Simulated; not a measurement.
# Y2Ge2O7, r2SCAN: a self-consistent calculation at fixed positions

Program: an electronic-structure code (development build), plane waves with its own PAW datasets. The cell is a known structure type with other elements put in, at an estimated volume, with no exact symmetry. It was generated, and needn't be a real material.

## Input

Lengths are in Å, energies in eV and positions fractional. Keys for the starting density, mixing and convergence are left out.

```yaml
crystal:
  lattice:
    - [3.59373549, 4.58884359, 0.1265339]
    - [3.50476911, -4.52063864, -0.0236387]
    - [0.9217762, -0.0678827, -4.36512028]
  atoms:
    - { symbol: "Y", position: [0.291143, 0.697925, 0.968554] }
    - { symbol: "Y", position: [0.702187, 0.296506, 0.012945] }
    - { symbol: Ge, position: [0.225462, 0.232766, 0.599363] }
    - { symbol: Ge, position: [0.789383, 0.782135, 0.421386] }
    - { symbol: O, position: [0.999929, 0.98546, 0.517176] }
    - { symbol: O, position: [0.361822, 0.390846, 0.296615] }
    - { symbol: O, position: [0.621621, 0.626031, 0.718652] }
    - { symbol: O, position: [0.371856, 0.094453, 0.770178] }
    - { symbol: O, position: [0.919246, 0.621865, 0.198591] }
    - { symbol: O, position: [0.610705, 0.896477, 0.215279] }
    - { symbol: O, position: [0.075925, 0.38723, 0.78962] }
kpoints:
  mp_grid: { grid: [3, 4, 4], shift: [0.0, 0.0, 0.0] }
magnetization:
  spin_polarized: false
scf:
  occupations: { method: tetrahedron }
  lower_state_search: "off"
hamiltonian:
  pseudopotentials: { kind: paw }
  xc: r2scan
basis:
  ecutwfc: 500
```

## Result

- Free energy: -20313.8613 eV per cell, -1846.7147 eV per atom (its zero depends on the PAW datasets)
- Valence electrons: 92
- k-points at the start of the run: 26
- Spin: not polarised

Electrons near each atom are the smooth valence density's integral over a sphere (radii in Å: Y 1.40, Ge 1.40, O 0.95). The spheres may overlap, only waves up to 11 Å⁻¹ are summed, and the values aren't ionic charges.

| Atom | Electrons |
|---|---|
| Y 1 | 8.96 |
| Y 2 | 8.85 |
| Ge 3 | 17.39 |
| Ge 4 | 16.88 |
| O 5 | 6.01 |
| O 6 | 6.04 |
| O 7 | 6.00 |
| O 8 | 6.12 |
| O 9 | 5.89 |
| O 10 | 5.93 |
| O 11 | 5.95 |

Long-wave Fourier components of the smooth valence density, as its integral over the cell times exp(-iG·r), in electrons:

| h k l | d, Å | Re | Im |
|---|---|---|---|
| 1 0 0 | 5.602 | -0.24 | -1.04 |
| 0 1 0 | 5.464 | -3.29 | 1.28 |
| 1 -1 0 | 4.552 | 20.8 | 0.41 |
| 0 0 1 | 4.376 | -7.50 | 2.93 |
| 0 1 1 | 3.744 | 4.41 | -0.16 |
| 1 0 1 | 3.698 | 7.60 | 0.51 |
| 1 1 0 | 3.482 | -21.5 | 2.02 |
| 1 0 -1 | 3.244 | -24.2 | 0.24 |
| 1 -1 -1 | 3.209 | -34.2 | -0.91 |
| 0 1 -1 | 3.161 | -23.5 | -0.54 |
| 1 -1 1 | 3.103 | -33.3 | 1.20 |
| 1 1 1 | 3.024 | 32.4 | -2.36 |
| 2 -1 0 | 2.809 | 7.50 | -1.53 |
| 2 0 0 | 2.801 | -15.5 | 1.40 |

This state isn't known to be the ground state.
